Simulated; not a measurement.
# Ca2Al2O10, r2SCAN: a self-consistent calculation at fixed positions

Program: an electronic-structure code (development build), plane waves with its own PAW datasets. The cell is a known structure type with other elements put in, then strained and with its atoms displaced. It was generated, and needn't be a real material.

## Input

Lengths are in Å, energies in eV and positions fractional. Keys for the starting density, mixing and convergence are left out.

```yaml
crystal:
  lattice:
    - [4.148912, 3.011288, 0.016044]
    - [4.162189, -3.029598, 0.04434]
    - [2.921186, 0.023287, -6.349676]
  atoms:
    - { symbol: Ca, position: [0.542962, 0.451961, 0.748614] }
    - { symbol: Ca, position: [0.45424, 0.545052, 0.249152] }
    - { symbol: Al, position: [0.997049, 0.001206, 0.998062] }
    - { symbol: Al, position: [0.997861, 0.9978, 0.504233] }
    - { symbol: O, position: [0.935365, 0.058914, 0.755987] }
    - { symbol: O, position: [0.063183, 0.935106, 0.253347] }
    - { symbol: O, position: [0.725951, 0.288697, 0.024474] }
    - { symbol: O, position: [0.701718, 0.266826, 0.477109] }
    - { symbol: O, position: [0.279682, 0.697514, 0.972344] }
    - { symbol: O, position: [0.288254, 0.732155, 0.527157] }
    - { symbol: O, position: [0.760656, 0.795391, 0.112558] }
    - { symbol: O, position: [0.217308, 0.237212, 0.384872] }
    - { symbol: O, position: [0.243876, 0.196351, 0.879238] }
    - { symbol: O, position: [0.793906, 0.767707, 0.613267] }
kpoints:
  mp_grid: { grid: [4, 4, 3], shift: [0.5, 0.5, 0.5] }
magnetization:
  spin_polarized: false
scf:
  occupations: { method: fermi_dirac }
  lower_state_search: "off"
hamiltonian:
  pseudopotentials: { kind: paw }
  xc: r2scan
basis:
  ecutwfc: 500
```

## Result

- Free energy: -10395.8989 eV per cell, -742.5642 eV per atom (its zero depends on the PAW datasets)
- Energy extrapolated to zero smearing: -10395.6084 eV per cell
- Valence electrons: 86
- k-points at the start of the run: 24
- Spin: not polarised

Electrons near each atom are the smooth valence density's integral over a sphere (radii in Å: Ca 1.40, Al 1.40, O 0.95). The spheres may overlap, only waves up to 11 Å⁻¹ are summed, and the values aren't ionic charges.

| Atom | Electrons |
|---|---|
| Ca 1 | 9.05 |
| Ca 2 | 9.06 |
| Al 3 | 6.52 |
| Al 4 | 6.58 |
| O 5 | 5.64 |
| O 6 | 5.60 |
| O 7 | 5.59 |
| O 8 | 5.58 |
| O 9 | 5.56 |
| O 10 | 5.59 |
| O 11 | 5.53 |
| O 12 | 5.51 |
| O 13 | 5.53 |
| O 14 | 5.54 |

Long-wave Fourier components of the smooth valence density, as its integral over the cell times exp(-iG·r), in electrons:

| h k l | d, Å | Re | Im |
|---|---|---|---|
| 0 0 1 | 6.370 | -0.07 | 0.50 |
| 0 1 0 | 4.741 | -1.62 | -0.02 |
| 1 0 0 | 4.705 | -3.42 | -0.19 |
| 1 0 1 | 4.373 | -4.80 | 0.52 |
| 0 1 1 | 4.362 | 4.59 | 0.36 |
| 1 1 1 | 4.074 | 0.23 | -0.24 |
| 1 1 0 | 3.788 | 26.5 | 1.49 |
| 0 1 -1 | 3.416 | -4.16 | -0.35 |
| 1 0 -1 | 3.384 | 3.61 | 0.29 |
| 0 0 2 | 3.185 | -0.16 | 0.35 |
| 1 1 2 | 3.161 | 0.81 | 0.47 |
| 1 0 2 | 3.034 | 18.1 | 0.82 |
| 1 -1 0 | 3.020 | 18.2 | -0.34 |
| 0 1 2 | 3.016 | 18.1 | 0.84 |

This state isn't known to be the ground state.
